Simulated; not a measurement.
# Y2O4Cl2SeBi2, a composed functional: a self-consistent calculation at fixed positions

Program: an electronic-structure code (development build), plane waves with its own PAW datasets. The cell is a stack of two films. It was generated, and needn't be a real material.

## Input

Lengths are in Å, energies in eV and positions fractional. Keys for the starting density, mixing and convergence are left out.

```yaml
crystal:
  lattice:
    - [3.901524, -0.062541, 0.114311]
    - [0.062541, -3.933075, -0.094545]
    - [0.404706, 0.334727, 13.514608]
  atoms:
    - { symbol: "Y", position: [0.801374, 0.768488, 0.322564] }
    - { symbol: "Y", position: [0.298436, 0.328811, 0.140489] }
    - { symbol: O, position: [0.29438, 0.793006, 0.238531] }
    - { symbol: O, position: [0.750898, 0.291622, 0.243664] }
    - { symbol: Cl, position: [0.760803, 0.822335, 0.076864] }
    - { symbol: Cl, position: [0.239099, 0.278672, 0.419175] }
    - { symbol: Se, position: [0.032508, 0.188784, 0.734846] }
    - { symbol: Bi, position: [0.56944, 0.703499, 0.873054] }
    - { symbol: Bi, position: [0.553054, 0.689195, 0.606628] }
    - { symbol: O, position: [0.092442, 0.774632, 0.739798] }
    - { symbol: O, position: [0.539531, 0.23712, 0.73242] }
kpoints:
  mp_grid: { grid: [5, 5, 2], shift: [0.0, 0.0, 0.5] }
magnetization:
  spin_polarized: false
scf:
  occupations: { method: fermi_dirac }
  lower_state_search: "off"
hamiltonian:
  pseudopotentials: { kind: paw }
  xc: { exchange: rpbe, correlation: lda }
basis:
  ecutwfc: 420
```

## Result

- Free energy: -42846.7024 eV per cell, -3895.1548 eV per atom (its zero depends on the PAW datasets)
- Energy extrapolated to zero smearing: -42846.6170 eV per cell
- Valence electrons: 106
- k-points at the start of the run: 25
- Spin: not polarised

Electrons near each atom are the smooth valence density's integral over a sphere (radii in Å: Y 1.40, O 0.95, Cl 1.28, Se 1.40, Bi 1.40). The spheres may overlap, only waves up to 11 Å⁻¹ are summed, and the values aren't ionic charges.

| Atom | Electrons |
|---|---|
| Y 1 | 8.99 |
| Y 2 | 8.87 |
| O 3 | 5.78 |
| O 4 | 5.77 |
| Cl 5 | 6.38 |
| Cl 6 | 6.31 |
| Se 7 | 16.19 |
| Bi 8 | 12.70 |
| Bi 9 | 12.68 |
| O 10 | 5.89 |
| O 11 | 5.75 |

Long-wave Fourier components of the smooth valence density, as its integral over the cell times exp(-iG·r), in electrons:

| h k l | d, Å | Re | Im |
|---|---|---|---|
| 0 0 1 | 13.484 | -0.98 | 10.8 |
| 0 0 2 | 6.742 | -35.0 | -7.12 |
| 0 0 3 | 4.495 | 2.30 | -6.66 |
| 0 1 0 | 3.928 | -1.97 | 7.31 |
| 1 0 0 | 3.895 | -7.41 | 3.42 |
| 0 1 -1 | 3.823 | 0.34 | -0.50 |
| 1 0 1 | 3.804 | -2.29 | 2.07 |
| 0 1 1 | 3.721 | 0.89 | 4.63 |
| 1 0 -1 | 3.683 | -2.14 | 1.67 |
| 0 1 -2 | 3.471 | 0.61 | 8.90 |
| 1 0 2 | 3.464 | -16.5 | 3.77 |
| 0 0 4 | 3.371 | 2.05 | 1.67 |
| 0 1 2 | 3.322 | -10.9 | 10.2 |
| 1 0 -2 | 3.288 | -6.62 | -0.03 |

This state isn't known to be the ground state.
